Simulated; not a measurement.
# Te2P2Ca, PBE: a self-consistent calculation at fixed positions

Program: an electronic-structure code (development build), plane waves with its own PAW datasets. The cell is a known structure type with other elements put in, then strained and with its atoms displaced. It was generated, and needn't be a real material.

## Input

Lengths are in Å, energies in eV and positions fractional. Keys for the starting density, mixing and convergence are left out.

```yaml
crystal:
  lattice:
    - [2.224334, 3.805564, 0.019102]
    - [-2.227519, 3.807403, -0.001626]
    - [0.03509, 0.017081, 7.486736]
  atoms:
    - { symbol: Te, position: [0.348381, 0.327946, 0.633695] }
    - { symbol: Te, position: [0.677496, 0.659135, 0.364827] }
    - { symbol: P, position: [0.345813, 0.334329, 0.258859] }
    - { symbol: P, position: [0.659707, 0.663488, 0.742757] }
    - { symbol: Ca, position: [0.005382, 0.006707, 0.999577] }
kpoints:
  mp_grid: { grid: [5, 5, 3], shift: [0.0, 0.0, 0.5] }
magnetization:
  spin_polarized: false
scf:
  occupations: { method: cold, width: 0.112 }
  lower_state_search: "off"
hamiltonian:
  pseudopotentials: { kind: paw }
  xc: pbe
basis:
  ecutwfc: 420
```

## Result

- Free energy: -17286.8201 eV per cell, -3457.3640 eV per atom (its zero depends on the PAW datasets)
- Energy extrapolated to zero smearing: -17286.8193 eV per cell
- Valence electrons: 52
- k-points at the start of the run: 38
- Spin: not polarised

Electrons near each atom are the smooth valence density's integral over a sphere (radii in Å: Te 1.40, P 1.39, Ca 1.40). The spheres may overlap, only waves up to 11 Å⁻¹ are summed, and the values aren't ionic charges.

| Atom | Electrons |
|---|---|
| Te 1 | 14.11 |
| Te 2 | 14.11 |
| P 3 | 4.43 |
| P 4 | 4.43 |
| Ca 5 | 8.34 |

Long-wave Fourier components of the smooth valence density, as its integral over the cell times exp(-iG·r), in electrons:

| h k l | d, Å | Re | Im |
|---|---|---|---|
| 0 0 1 | 7.486 | -10.8 | -0.06 |
| 0 1 0 | 3.844 | -7.49 | -0.76 |
| 1 0 0 | 3.841 | -7.81 | 0.77 |
| 1 1 0 | 3.807 | -6.49 | -0.05 |
| 0 0 2 | 3.743 | -1.23 | 0.06 |
| 1 0 1 | 3.432 | 22.8 | -1.70 |
| 0 1 -1 | 3.428 | 3.67 | -0.46 |
| 0 1 1 | 3.412 | 22.6 | 0.68 |
| 1 0 -1 | 3.404 | 3.65 | 0.27 |
| 1 1 1 | 3.399 | 3.28 | -0.27 |
| 1 1 -1 | 3.387 | 22.2 | -1.38 |
| 1 0 2 | 2.695 | -6.60 | 0.78 |
| 0 1 -2 | 2.690 | 21.6 | 0.26 |
| 1 1 2 | 2.675 | 21.5 | -0.85 |

This state isn't known to be the ground state.
